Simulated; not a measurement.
# Se8Ta4, LDA: a self-consistent calculation at fixed positions

Program: an electronic-structure code (development build), plane waves with its own PAW datasets. The cell matches entry 1521538 of the Crystallography Open Database, at 0.967 times its volume per atom.

## Input

Lengths are in Å, energies in eV and positions fractional. Keys for the starting density, mixing and convergence are left out.

```yaml
crystal:
  lattice:
    - [3.41713477, 0.0, 0.0]
    - [-1.70856738, 2.95932455, 0.0]
    - [0.0, 0.0, 24.87243309]
  atoms:
    - { symbol: Se, position: [0.3333, 0.6667, 0.684] }
    - { symbol: Se, position: [0.6666, 0.3333, 0.184] }
    - { symbol: Se, position: [0.3333, 0.6667, 0.816] }
    - { symbol: Se, position: [0.6667, 0.3334, 0.316] }
    - { symbol: Se, position: [0.3333, 0.6667, 0.06569] }
    - { symbol: Se, position: [0.6666, 0.3333, 0.56569] }
    - { symbol: Se, position: [0.3333, 0.6667, 0.43431] }
    - { symbol: Se, position: [0.6667, 0.3334, 0.93431] }
    - { symbol: Ta, position: [0.0, 0.0, 0.0] }
    - { symbol: Ta, position: [0.0, 0.0, 0.5] }
    - { symbol: Ta, position: [0.0, 0.0, 0.25] }
    - { symbol: Ta, position: [0.0, 0.0, 0.75] }
kpoints:
  mp_grid: { grid: [6, 6, 1], shift: [0.0, 0.0, 0.5] }
magnetization:
  spin_polarized: false
scf:
  occupations: { method: fermi_dirac, width: 0.0991 }
  lower_state_search: "off"
hamiltonian:
  pseudopotentials: { kind: paw }
  xc: lda
basis:
  ecutwfc: 420
```

## Result

- Free energy: -81806.6775 eV per cell, -6817.2231 eV per atom (its zero depends on the PAW datasets)
- Energy extrapolated to zero smearing: -81806.5614 eV per cell
- Valence electrons: 180
- k-points at the start of the run: 13
- Spin: not polarised

Electrons near each atom are the smooth valence density's integral over a sphere (radii in Å: Se 1.40, Ta 1.40). The spheres may overlap, only waves up to 11 Å⁻¹ are summed, and the values aren't ionic charges.

| Atom | Electrons |
|---|---|
| Se 1 | 15.21 |
| Se 2 | 15.21 |
| Se 3 | 15.21 |
| Se 4 | 15.21 |
| Se 5 | 15.18 |
| Se 6 | 15.18 |
| Se 7 | 15.18 |
| Se 8 | 15.18 |
| Ta 9 | 11.39 |
| Ta 10 | 11.39 |
| Ta 11 | 11.39 |
| Ta 12 | 11.39 |

Long-wave Fourier components of the smooth valence density, as its integral over the cell times exp(-iG·r), in electrons:

| h k l | d, Å | Re | Im |
|---|---|---|---|
| 0 0 2 | 12.436 | 0.11 | 0.00 |
| 0 0 4 | 6.218 | 33.6 | 0.00 |
| 0 0 6 | 4.145 | 0.42 | 0.00 |
| 0 0 8 | 3.109 | -60.7 | 0.00 |
| 1 -1 0 | 2.959 | -17.4 | -0.01 |
| 0 1 0 | 2.959 | -17.4 | 0.01 |
| 1 0 0 | 2.959 | -17.4 | -0.01 |
| 1 -1 1 | 2.939 | -19.2 | -0.01 |
| 1 -1 -1 | 2.939 | 19.2 | 0.01 |
| 0 1 1 | 2.939 | -19.2 | 0.00 |
| 0 1 -1 | 2.939 | 19.2 | 0.00 |
| 1 0 1 | 2.939 | 19.2 | 0.00 |
| 1 0 -1 | 2.939 | -19.2 | 0.00 |
| 1 -1 2 | 2.879 | -0.04 | 0.00 |

This state isn't known to be the ground state.
